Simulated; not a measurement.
# Ag2Be4, revPBE: a self-consistent calculation at fixed positions

Program: an electronic-structure code (development build), plane waves with its own PAW datasets. The cell is disordered. It was generated, and needn't be a real material.

## Input

Lengths are in Å, energies in eV and positions fractional. Keys for the starting density, mixing and convergence are left out.

```yaml
crystal:
  lattice:
    - [3.616951, -0.178975, 0.240742]
    - [0.563258, 4.297842, 0.379076]
    - [-0.530918, -0.671366, 3.966463]
  atoms:
    - { symbol: Ag, position: [0.460166, 0.478755, 0.930547] }
    - { symbol: Ag, position: [0.885149, 0.818145, 0.746322] }
    - { symbol: Be, position: [0.155169, 0.193379, 0.589473] }
    - { symbol: Be, position: [0.402915, 0.827314, 0.365361] }
    - { symbol: Be, position: [0.078014, 0.17532, 0.12462] }
    - { symbol: Be, position: [0.706021, 0.404965, 0.42383] }
kpoints:
  mp_grid: { grid: [5, 4, 5], shift: [0.5, 0.5, 0.0] }
magnetization:
  spin_polarized: false
scf:
  occupations: { method: cold, width: 0.1034 }
  lower_state_search: "off"
hamiltonian:
  pseudopotentials: { kind: paw }
  xc: revpbe
basis:
  ecutwfc: 420
```

## Result

- Free energy: -15560.3951 eV per cell, -2593.3992 eV per atom (its zero depends on the PAW datasets)
- Energy extrapolated to zero smearing: -15560.3947 eV per cell
- Valence electrons: 46
- k-points at the start of the run: 50
- Spin: not polarised

Electrons near each atom are the smooth valence density's integral over a sphere (radii in Å: Ag 1.40, Be 1.31). The spheres may overlap, only waves up to 11 Å⁻¹ are summed, and the values aren't ionic charges.

| Atom | Electrons |
|---|---|
| Ag 1 | 18.71 |
| Ag 2 | 18.59 |
| Be 3 | 2.93 |
| Be 4 | 2.33 |
| Be 5 | 2.54 |
| Be 6 | 2.66 |

Long-wave Fourier components of the smooth valence density, as its integral over the cell times exp(-iG·r), in electrons:

| h k l | d, Å | Re | Im |
|---|---|---|---|
| 0 1 0 | 4.317 | -8.33 | 10.1 |
| 0 0 1 | 4.034 | 11.3 | 19.7 |
| 1 0 0 | 3.611 | -2.65 | 4.98 |
| 0 1 -1 | 3.091 | -0.53 | -1.63 |
| 1 1 0 | 2.888 | 7.93 | 14.2 |
| 0 1 1 | 2.823 | -20.8 | -1.63 |
| 1 0 -1 | 2.760 | -3.71 | -7.06 |
| 1 -1 0 | 2.666 | 22.1 | -3.21 |
| 1 0 1 | 2.627 | -16.0 | 1.21 |
| 1 1 -1 | 2.468 | 21.3 | 3.03 |
| 1 -1 1 | 2.244 | 11.9 | 14.1 |
| 1 1 1 | 2.244 | -2.93 | 4.22 |
| 1 -1 -1 | 2.204 | 4.85 | -11.4 |
| 0 2 0 | 2.159 | 2.65 | 9.28 |

This state isn't known to be the ground state.
